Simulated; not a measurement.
# Cu2ZnSnS4, r2SCAN: a self-consistent calculation at fixed positions

Program: an electronic-structure code (development build), plane waves with its own PAW datasets. The cell is strained, with displaced atoms. It was generated, and needn't be a real material.

## Input

Lengths are in Å, energies in eV and positions fractional. Keys for the starting density, mixing and convergence are left out.

```yaml
crystal:
  lattice:
    - [0.068387, 5.501704, 0.173041]
    - [5.682222, 0.068387, -0.011291]
    - [2.886575, 2.612303, -5.393819]
  atoms:
    - { symbol: Cu, position: [0.00259, 0.992972, 0.003541] }
    - { symbol: Cu, position: [0.762037, 0.254487, 0.493292] }
    - { symbol: Zn, position: [0.237793, 0.752454, 0.496562] }
    - { symbol: Sn, position: [0.491913, 0.491435, 0.011202] }
    - { symbol: S, position: [0.365251, 0.870827, 0.756214] }
    - { symbol: S, position: [0.122656, 0.115727, 0.254493] }
    - { symbol: S, position: [0.888466, 0.362382, 0.748904] }
    - { symbol: S, position: [0.627173, 0.628705, 0.255293] }
kpoints:
  mp_grid: { grid: [4, 4, 4], shift: [0.0, 0.5, 0.5] }
magnetization:
  spin_polarized: false
scf:
  occupations: { method: fermi_dirac }
  lower_state_search: "off"
hamiltonian:
  pseudopotentials: { kind: paw }
  xc: r2scan
basis:
  ecutwfc: 500
```

## Result

- Free energy: -26254.1635 eV per cell, -3281.7704 eV per atom (its zero depends on the PAW datasets)
- Energy extrapolated to zero smearing: -26254.1619 eV per cell
- Valence electrons: 88
- k-points at the start of the run: 32
- Spin: not polarised

Electrons near each atom are the smooth valence density's integral over a sphere (radii in Å: Cu 1.40, Zn 1.40, Sn 1.40, S 1.32). The spheres may overlap, only waves up to 11 Å⁻¹ are summed, and the values aren't ionic charges.

| Atom | Electrons |
|---|---|
| Cu 1 | 18.55 |
| Cu 2 | 18.47 |
| Zn 3 | 11.31 |
| Sn 4 | 12.27 |
| S 5 | 5.42 |
| S 6 | 5.45 |
| S 7 | 5.38 |
| S 8 | 5.42 |

Long-wave Fourier components of the smooth valence density, as its integral over the cell times exp(-iG·r), in electrons:

| h k l | d, Å | Re | Im |
|---|---|---|---|
| 0 0 1 | 5.466 | 0.75 | -2.11 |
| 0 1 1 | 5.052 | 6.48 | 7.43 |
| 1 0 0 | 5.037 | 8.71 | 5.60 |
| 0 1 0 | 5.030 | 6.18 | -6.54 |
| 1 0 1 | 4.788 | 4.99 | -7.07 |
| 1 1 1 | 3.998 | 0.29 | 0.92 |
| 1 -1 0 | 3.901 | 0.24 | -0.76 |
| 1 1 0 | 3.294 | 48.0 | -11.9 |
| 1 -1 -1 | 3.250 | 47.6 | 11.2 |
| 1 1 2 | 3.164 | 47.0 | 11.5 |
| 1 0 -1 | 3.129 | 3.98 | -7.47 |
| 1 -1 1 | 3.105 | 45.6 | -12.0 |
| 0 1 2 | 3.075 | 6.74 | -5.42 |
| 0 1 -1 | 3.060 | 7.21 | 6.32 |

This state isn't known to be the ground state.
